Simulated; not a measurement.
# O6Cr2Hg2, PBE: a self-consistent calculation at fixed positions

Program: an electronic-structure code (development build), plane waves with its own PAW datasets. The cell is disordered. It was generated, and needn't be a real material.

## Input

Lengths are in Å, energies in eV and positions fractional. Keys for the starting density, mixing and convergence are left out.

```yaml
crystal:
  lattice:
    - [5.08709, -0.909379, -0.107751]
    - [-0.550648, 5.004567, 0.97155]
    - [-1.237272, 0.283835, 4.520923]
  atoms:
    - { symbol: O, position: [0.562408, 0.067609, 0.280279] }
    - { symbol: O, position: [0.775801, 0.042679, 0.034808] }
    - { symbol: O, position: [0.80661, 0.695774, 0.23041] }
    - { symbol: O, position: [0.286503, 0.023236, 0.962875] }
    - { symbol: O, position: [0.429229, 0.785882, 0.86874] }
    - { symbol: O, position: [0.519159, 0.642693, 0.397906] }
    - { symbol: Cr, position: [0.056553, 0.469825, 0.667576] }
    - { symbol: Cr, position: [0.207299, 0.244856, 0.282986] }
    - { symbol: Hg, position: [0.596433, 0.421356, 0.886767] }
    - { symbol: Hg, position: [0.87631, 0.918044, 0.664362] }
kpoints:
  mp_grid: { grid: [4, 4, 4], shift: [0.5, 0.5, 0.5] }
magnetization:
  spin_polarized: false
scf:
  occupations: { method: fermi_dirac }
  lower_state_search: "off"
hamiltonian:
  pseudopotentials: { kind: paw }
  xc: pbe
basis:
  ecutwfc: 420
```

## Result

- Free energy: -37759.9449 eV per cell, -3775.9945 eV per atom (its zero depends on the PAW datasets)
- Energy extrapolated to zero smearing: -37759.7599 eV per cell
- Valence electrons: 104
- k-points at the start of the run: 32
- Spin: not polarised

Electrons near each atom are the smooth valence density's integral over a sphere (radii in Å: O 0.95, Cr 1.40, Hg 1.40). The spheres may overlap, only waves up to 11 Å⁻¹ are summed, and the values aren't ionic charges.

| Atom | Electrons |
|---|---|
| O 1 | 5.51 |
| O 2 | 5.49 |
| O 3 | 5.45 |
| O 4 | 5.49 |
| O 5 | 5.44 |
| O 6 | 5.44 |
| Cr 7 | 13.09 |
| Cr 8 | 12.99 |
| Hg 9 | 18.91 |
| Hg 10 | 18.88 |

Long-wave Fourier components of the smooth valence density, as its integral over the cell times exp(-iG·r), in electrons:

| h k l | d, Å | Re | Im |
|---|---|---|---|
| 1 0 0 | 4.825 | -1.13 | 10.8 |
| 0 1 0 | 4.816 | -0.04 | -3.58 |
| 0 0 1 | 4.399 | 5.00 | 13.2 |
| 1 -1 0 | 3.861 | 20.5 | 2.81 |
| 1 0 -1 | 3.706 | -7.56 | -5.54 |
| 0 1 1 | 3.640 | -8.58 | -13.1 |
| 1 -1 -1 | 3.590 | -5.10 | -10.4 |
| 1 1 0 | 3.086 | -6.07 | 4.64 |
| 0 1 -1 | 2.960 | 8.46 | 0.54 |
| 1 0 1 | 2.930 | -24.0 | 10.6 |
| 1 1 -1 | 2.546 | 17.9 | -21.9 |
| 1 1 1 | 2.506 | 4.97 | 8.11 |
| 1 -1 1 | 2.500 | -2.58 | -15.7 |
| 2 -1 -1 | 2.457 | 23.7 | 9.07 |

This state isn't known to be the ground state.
